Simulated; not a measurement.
# O3LaV, BLYP: a self-consistent calculation at fixed positions

Program: an electronic-structure code (development build), plane waves with its own PAW datasets. The cell matches entry 4124856 of the Crystallography Open Database, at 1.024 times its volume per atom.

## Input

Lengths are in Å, energies in eV and positions fractional. Keys for the starting density, mixing and convergence are left out.

```yaml
crystal:
  lattice:
    - [3.9412334, 0.0, 0.0]
    - [0.0, 3.9412334, 0.0]
    - [0.0, 0.0, 3.9412334]
  atoms:
    - { symbol: O, position: [0.5, 0.5, 0.0] }
    - { symbol: O, position: [0.0, 0.5, 0.5] }
    - { symbol: O, position: [0.5, 0.0, 0.5] }
    - { symbol: La, position: [0.0, 0.0, 0.0] }
    - { symbol: V, position: [0.5, 0.5, 0.5] }
kpoints:
  mp_grid: { grid: [5, 5, 5], shift: [0.0, 0.0, 0.0] }
magnetization:
  spin_polarized: false
scf:
  occupations: { method: methfessel_paxton, width: 0.0228 }
  lower_state_search: "off"
hamiltonian:
  pseudopotentials: { kind: paw }
  xc: blyp
basis:
  ecutwfc: 420
```

## Result

- Free energy: -10903.3095 eV per cell, -2180.6619 eV per atom (its zero depends on the PAW datasets)
- Energy extrapolated to zero smearing: -10903.3092 eV per cell
- Valence electrons: 42
- k-points at the start of the run: 10
- Spin: not polarised

Electrons near each atom are the smooth valence density's integral over a sphere (radii in Å: O 0.95, La 1.40, V 1.40). The spheres may overlap, only waves up to 11 Å⁻¹ are summed, and the values aren't ionic charges.

| Atom | Electrons |
|---|---|
| O 1 | 5.73 |
| O 2 | 5.73 |
| O 3 | 5.73 |
| La 4 | 8.11 |
| V 5 | 13.20 |

Long-wave Fourier components of the smooth valence density, as the integral over the cell of the density times exp(-iG·r), in electrons:

| h k l | d, Å | Re | Im |
|---|---|---|---|
| 0 0 1 | 3.941 | -9.08 | 0.00 |
| 0 1 0 | 3.941 | -9.08 | 0.00 |
| 1 0 0 | 3.941 | -9.08 | 0.00 |
| 0 1 1 | 2.787 | 7.07 | 0.00 |
| 0 1 -1 | 2.787 | 7.07 | 0.00 |
| 1 0 1 | 2.787 | 7.07 | 0.00 |
| 1 0 -1 | 2.787 | 7.07 | 0.00 |
| 1 1 0 | 2.787 | 7.07 | 0.00 |
| 1 -1 0 | 2.787 | 7.07 | 0.00 |
| 1 1 1 | 2.276 | 6.42 | 0.00 |
| 1 1 -1 | 2.276 | 6.42 | 0.00 |
| 1 -1 1 | 2.276 | 6.42 | 0.00 |
| 1 -1 -1 | 2.276 | 6.42 | 0.00 |
| 0 0 2 | 1.971 | 15.8 | 0.00 |

This state isn't known to be the ground state.
